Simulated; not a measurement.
# F14I2, a composed functional: a self-consistent calculation at fixed positions

Program: an electronic-structure code (development build), plane waves with its own PAW datasets. The cell is a slab in vacuum. It was generated, and needn't be a real material.

## Input

Lengths are in Å, energies in eV and positions fractional. Keys for the starting density, mixing and convergence are left out.

```yaml
crystal:
  lattice:
    - [5.564775, 0.0, 0.0]
    - [0.002663, -8.935889, 0.0]
    - [0.0, 0.0, 14.141349]
  atoms:
    - { symbol: F, position: [0.88375, 0.935501, 0.278894] }
    - { symbol: F, position: [0.128658, 0.071115, 0.214749] }
    - { symbol: F, position: [0.567908, 0.570677, 0.093644] }
    - { symbol: F, position: [0.79854, 0.430965, 0.033037] }
    - { symbol: I, position: [0.852519, 0.000122, 0.153848] }
    - { symbol: I, position: [0.172674, 0.501106, 0.340023] }
    - { symbol: F, position: [0.706939, 0.16596, 0.211965] }
    - { symbol: F, position: [0.035233, 0.833641, 0.123456] }
    - { symbol: F, position: [0.389261, 0.330964, 0.03123] }
    - { symbol: F, position: [0.359226, 0.670074, 0.305238] }
    - { symbol: F, position: [0.034173, 0.003831, 0.261728] }
    - { symbol: F, position: [0.722394, 0.498275, 0.078847] }
    - { symbol: F, position: [0.690862, 0.885179, 0.25024] }
    - { symbol: F, position: [0.13537, 0.115595, 0.130806] }
    - { symbol: F, position: [0.371114, 0.616616, 0.06515] }
    - { symbol: F, position: [0.451316, 0.387468, 0.314651] }
kpoints:
  mp_grid: { grid: [3, 2, 1], shift: [0.0, 0.5, 0.0] }
magnetization:
  spin_polarized: false
scf:
  occupations: { method: gaussian, width: 0.0121 }
  lower_state_search: "off"
hamiltonian:
  pseudopotentials: { kind: paw }
  xc:
    exchange: { pbe: { weight: 1.0, kappa: 0.748, mu: 0.2144 } }
    correlation: pbe
basis:
  ecutwfc: 420
```

## Result

- Free energy: -26207.3195 eV per cell, -1637.9575 eV per atom (its zero depends on the PAW datasets)
- Energy extrapolated to zero smearing: -26207.3193 eV per cell
- Valence electrons: 132
- k-points at the start of the run: 3
- Spin: not polarised

Electrons near each atom are the smooth valence density's integral over a sphere (radii in Å: F 0.96, I 1.40). The spheres may overlap, only waves up to 11 Å⁻¹ are summed, and the values aren't ionic charges.

| Atom | Electrons |
|---|---|
| F 1 | 8.96 |
| F 2 | 9.04 |
| F 3 | 8.38 |
| F 4 | 8.38 |
| I 5 | 17.01 |
| I 6 | 15.37 |
| F 7 | 6.75 |
| F 8 | 6.77 |
| F 9 | 6.59 |
| F 10 | 6.71 |
| F 11 | 9.90 |
| F 12 | 9.61 |
| F 13 | 7.38 |
| F 14 | 7.32 |
| F 15 | 7.13 |
| F 16 | 6.71 |

Long-wave Fourier components of the smooth valence density, as its integral over the cell times exp(-iG·r), in electrons:

| h k l | d, Å | Re | Im |
|---|---|---|---|
| 0 0 1 | 14.141 | 38.3 | -96.7 |
| 0 1 0 | 8.936 | 0.03 | -0.57 |
| 0 1 1 | 7.554 | 4.29 | -18.3 |
| 0 1 -1 | 7.554 | -0.54 | 10.0 |
| 0 0 2 | 7.071 | -29.9 | -28.6 |
| 1 0 0 | 5.565 | 11.7 | 1.36 |
| 0 1 2 | 5.545 | -36.8 | -27.0 |
| 0 1 -2 | 5.545 | -33.4 | 18.8 |
| 1 0 1 | 5.178 | -0.44 | 0.31 |
| 1 0 -1 | 5.178 | -2.16 | 30.2 |
| 1 1 0 | 4.724 | 35.6 | 21.2 |
| 1 -1 0 | 4.723 | 35.8 | 18.5 |
| 0 0 3 | 4.714 | 11.1 | -5.82 |
| 1 1 1 | 4.481 | 38.2 | -39.0 |

This state isn't known to be the ground state.
